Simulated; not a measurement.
# As2CaP2, r2SCAN: a self-consistent calculation at fixed positions

Program: an electronic-structure code (development build), plane waves with its own PAW datasets. The cell is a known structure type with other elements put in, then strained and with its atoms displaced. It was generated, and needn't be a real material.

## Input

Lengths are in Å, energies in eV and positions fractional. Keys for the starting density, mixing and convergence are left out.

```yaml
crystal:
  lattice:
    - [2.105953, 3.572174, 0.004576]
    - [-2.126707, 3.584156, -0.069697]
    - [0.122098, -0.061807, 7.295116]
  atoms:
    - { symbol: As, position: [0.332246, 0.261826, 0.618053] }
    - { symbol: As, position: [0.674037, 0.651628, 0.332525] }
    - { symbol: Ca, position: [0.997994, 0.924274, 0.996787] }
    - { symbol: P, position: [0.325682, 0.449736, 0.263955] }
    - { symbol: P, position: [0.597743, 0.651989, 0.795552] }
kpoints:
  mp_grid: { grid: [5, 5, 3], shift: [0.0, 0.5, 0.0] }
magnetization:
  spin_polarized: false
scf:
  occupations: { method: fermi_dirac, width: 0.0228 }
  lower_state_search: "off"
hamiltonian:
  pseudopotentials: { kind: paw }
  xc: r2scan
basis:
  ecutwfc: 500
```

## Result

- Free energy: -13068.3754 eV per cell, -2613.6751 eV per atom (its zero depends on the PAW datasets)
- Energy extrapolated to zero smearing: -13068.3732 eV per cell
- Valence electrons: 50
- k-points at the start of the run: 38
- Spin: not polarised

Electrons near each atom are the smooth valence density's integral over a sphere (radii in Å: As 1.40, Ca 1.40, P 1.39). The spheres may overlap, only waves up to 11 Å⁻¹ are summed, and the values aren't ionic charges.

| Atom | Electrons |
|---|---|
| As 1 | 13.70 |
| As 2 | 14.31 |
| Ca 3 | 8.55 |
| P 4 | 4.87 |
| P 5 | 4.41 |

Long-wave Fourier components of the smooth valence density, as its integral over the cell times exp(-iG·r), in electrons:

| h k l | d, Å | Re | Im |
|---|---|---|---|
| 0 0 1 | 7.291 | -7.45 | -2.69 |
| 0 1 0 | 3.650 | -5.47 | 2.41 |
| 0 0 2 | 3.646 | -2.87 | 0.64 |
| 1 0 0 | 3.633 | -7.44 | -0.40 |
| 1 1 0 | 3.578 | -8.19 | -0.81 |
| 0 1 -1 | 3.315 | -3.50 | 1.10 |
| 1 0 1 | 3.279 | 23.1 | 2.83 |
| 1 1 -1 | 3.234 | 22.1 | 4.29 |
| 1 0 -1 | 3.226 | 0.36 | 2.41 |
| 0 1 1 | 3.215 | 20.8 | 12.4 |
| 1 1 1 | 3.190 | 5.89 | 0.43 |
| 0 1 -2 | 2.630 | 24.9 | 1.52 |
| 1 0 2 | 2.600 | -6.95 | -3.80 |
| 1 1 -2 | 2.576 | -6.76 | 2.49 |

This state isn't known to be the ground state.
